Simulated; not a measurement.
# Rb2Ir2F12, r2SCAN: a self-consistent calculation at fixed positions

Program: an electronic-structure code (development build), plane waves with its own PAW datasets. The cell is a known structure type with other elements put in, at an estimated volume. It was generated, and needn't be a real material.

## Input

Lengths are in Å, energies in eV and positions fractional. Keys for the starting density, mixing and convergence are left out.

```yaml
crystal:
  lattice:
    - [3.94766931, 5.89822955, 0.0]
    - [3.94766931, -5.89822955, 0.0]
    - [0.0, 0.0, -5.74941294]
  atoms:
    - { symbol: Rb, position: [0.25, 0.75, 0.5468] }
    - { symbol: Rb, position: [0.75, 0.25, 0.4532] }
    - { symbol: Ir, position: [0.5, 0.0, 0.0] }
    - { symbol: Ir, position: [0.0, 0.5, 0.0] }
    - { symbol: F, position: [0.4294, 0.5706, 0.8541] }
    - { symbol: F, position: [0.0706, 0.9294, 0.8541] }
    - { symbol: F, position: [0.5706, 0.4294, 0.1459] }
    - { symbol: F, position: [0.9294, 0.0706, 0.1459] }
    - { symbol: F, position: [0.6855, 0.9263, 0.7524] }
    - { symbol: F, position: [0.8145, 0.5737, 0.7524] }
    - { symbol: F, position: [0.9263, 0.6855, 0.2476] }
    - { symbol: F, position: [0.5737, 0.8145, 0.2476] }
    - { symbol: F, position: [0.3145, 0.0737, 0.2476] }
    - { symbol: F, position: [0.1855, 0.4263, 0.2476] }
    - { symbol: F, position: [0.0737, 0.3145, 0.7524] }
    - { symbol: F, position: [0.4263, 0.1855, 0.7524] }
kpoints:
  mp_grid: { grid: [3, 3, 3], shift: [0.0, 0.0, 0.5] }
magnetization:
  spin_polarized: false
scf:
  occupations: { method: fermi_dirac }
  lower_state_search: "off"
hamiltonian:
  pseudopotentials: { kind: paw }
  xc: r2scan
basis:
  ecutwfc: 500
```

## Result

- Free energy: -40149.1905 eV per cell, -2509.3244 eV per atom (its zero depends on the PAW datasets)
- Energy extrapolated to zero smearing: -40148.6613 eV per cell
- Valence electrons: 136
- k-points at the start of the run: 8
- Spin: not polarised

Electrons near each atom are the smooth valence density's integral over a sphere (radii in Å: Rb 1.40, Ir 1.40, F 0.96). The spheres may overlap, only waves up to 11 Å⁻¹ are summed, and the values aren't ionic charges.

| Atom | Electrons |
|---|---|
| Rb 1 | 7.50 |
| Rb 2 | 7.50 |
| Ir 3 | 15.21 |
| Ir 4 | 15.21 |
| F 5 | 6.43 |
| F 6 | 6.43 |
| F 7 | 6.43 |
| F 8 | 6.43 |
| F 9 | 6.56 |
| F 10 | 6.56 |
| F 11 | 6.56 |
| F 12 | 6.56 |
| F 13 | 6.56 |
| F 14 | 6.56 |
| F 15 | 6.56 |
| F 16 | 6.56 |

Long-wave Fourier components of the smooth valence density, as its integral over the cell times exp(-iG·r), in electrons:

| h k l | d, Å | Re | Im |
|---|---|---|---|
| 1 -1 0 | 5.898 | -22.5 | 0.00 |
| 0 0 1 | 5.749 | 31.7 | 0.00 |
| 0 1 1 | 4.324 | -0.20 | 0.00 |
| 0 1 -1 | 4.324 | 0.20 | 0.00 |
| 1 0 1 | 4.324 | 0.20 | 0.00 |
| 1 0 -1 | 4.324 | -0.20 | 0.00 |
| 1 -1 1 | 4.117 | -3.93 | 0.00 |
| 1 -1 -1 | 4.117 | -3.93 | 0.00 |
| 1 1 0 | 3.948 | -25.4 | 0.00 |
| 0 2 0 | 3.281 | 23.8 | 0.00 |
| 2 0 0 | 3.281 | 23.8 | 0.00 |
| 1 1 1 | 3.254 | -16.3 | 0.00 |
| 1 1 -1 | 3.254 | -16.3 | 0.00 |
| 1 -2 1 | 3.002 | 2.78 | 0.00 |

This state isn't known to be the ground state.
